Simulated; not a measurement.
# Li2Ga4Pd2, a composed functional: a self-consistent calculation at fixed positions

Program: an electronic-structure code (development build), plane waves with its own PAW datasets. The cell is strained, with displaced atoms. It was generated, and needn't be a real material.

## Input

Lengths are in Å, energies in eV and positions fractional. Keys for the starting density, mixing and convergence are left out.

```yaml
crystal:
  lattice:
    - [-3.007274, 6.005666, 3.033903]
    - [2.995969, 0.021153, 2.980291]
    - [3.010343, 3.000977, 0.00678]
  atoms:
    - { symbol: Li, position: [0.987803, 0.025194, 0.010385] }
    - { symbol: Li, position: [0.485843, 0.527159, 0.977704] }
    - { symbol: Ga, position: [0.153421, 0.373324, 0.316299] }
    - { symbol: Ga, position: [0.613271, 0.90971, 0.2282] }
    - { symbol: Ga, position: [0.34331, 0.070081, 0.819698] }
    - { symbol: Ga, position: [0.888167, 0.664005, 0.728712] }
    - { symbol: Pd, position: [0.244029, 0.774751, 0.457905] }
    - { symbol: Pd, position: [0.705647, 0.199894, 0.556512] }
kpoints:
  mp_grid: { grid: [3, 5, 5], shift: [0.0, 0.5, 0.5] }
magnetization:
  spin_polarized: false
scf:
  occupations: { method: fermi_dirac }
  lower_state_search: "off"
hamiltonian:
  pseudopotentials: { kind: paw }
  xc: { exchange: { rpbe: 0.38, rpw86: 0.62 }, correlation: vwn5 }
basis:
  ecutwfc: 420
```

## Result

- Free energy: -29883.5996 eV per cell, -3735.4499 eV per atom (its zero depends on the PAW datasets)
- Energy extrapolated to zero smearing: -29883.5683 eV per cell
- Valence electrons: 94
- k-points at the start of the run: 38
- Spin: not polarised

Electrons near each atom are the smooth valence density's integral over a sphere (radii in Å: Li 1.40, Ga 1.40, Pd 1.40). The spheres may overlap, only waves up to 11 Å⁻¹ are summed, and the values aren't ionic charges.

| Atom | Electrons |
|---|---|
| Li 1 | 3.15 |
| Li 2 | 3.23 |
| Ga 3 | 12.55 |
| Ga 4 | 12.41 |
| Ga 5 | 12.60 |
| Ga 6 | 12.22 |
| Pd 7 | 17.93 |
| Pd 8 | 17.59 |

Long-wave Fourier components of the smooth valence density, as its integral over the cell times exp(-iG·r), in electrons:

| h k l | d, Å | Re | Im |
|---|---|---|---|
| 1 0 0 | 6.957 | -3.66 | -4.88 |
| 0 1 1 | 3.623 | 4.59 | 1.49 |
| 1 0 1 | 3.608 | -11.5 | 3.61 |
| 0 1 0 | 3.590 | 11.5 | 3.03 |
| 2 0 0 | 3.479 | -24.1 | -7.36 |
| 1 1 1 | 3.470 | -16.8 | -6.57 |
| 0 0 1 | 3.459 | -20.4 | 1.21 |
| 1 -1 0 | 3.437 | -22.4 | -1.34 |
| 1 -1 -1 | 3.006 | -9.32 | -2.74 |
| 2 0 1 | 2.997 | -7.37 | 11.5 |
| 1 1 0 | 2.990 | -9.42 | 5.89 |
| 2 1 1 | 2.760 | 2.86 | -9.07 |
| 1 0 -1 | 2.756 | 3.04 | -2.15 |
| 2 -1 0 | 2.742 | 4.63 | -4.26 |

This state isn't known to be the ground state.
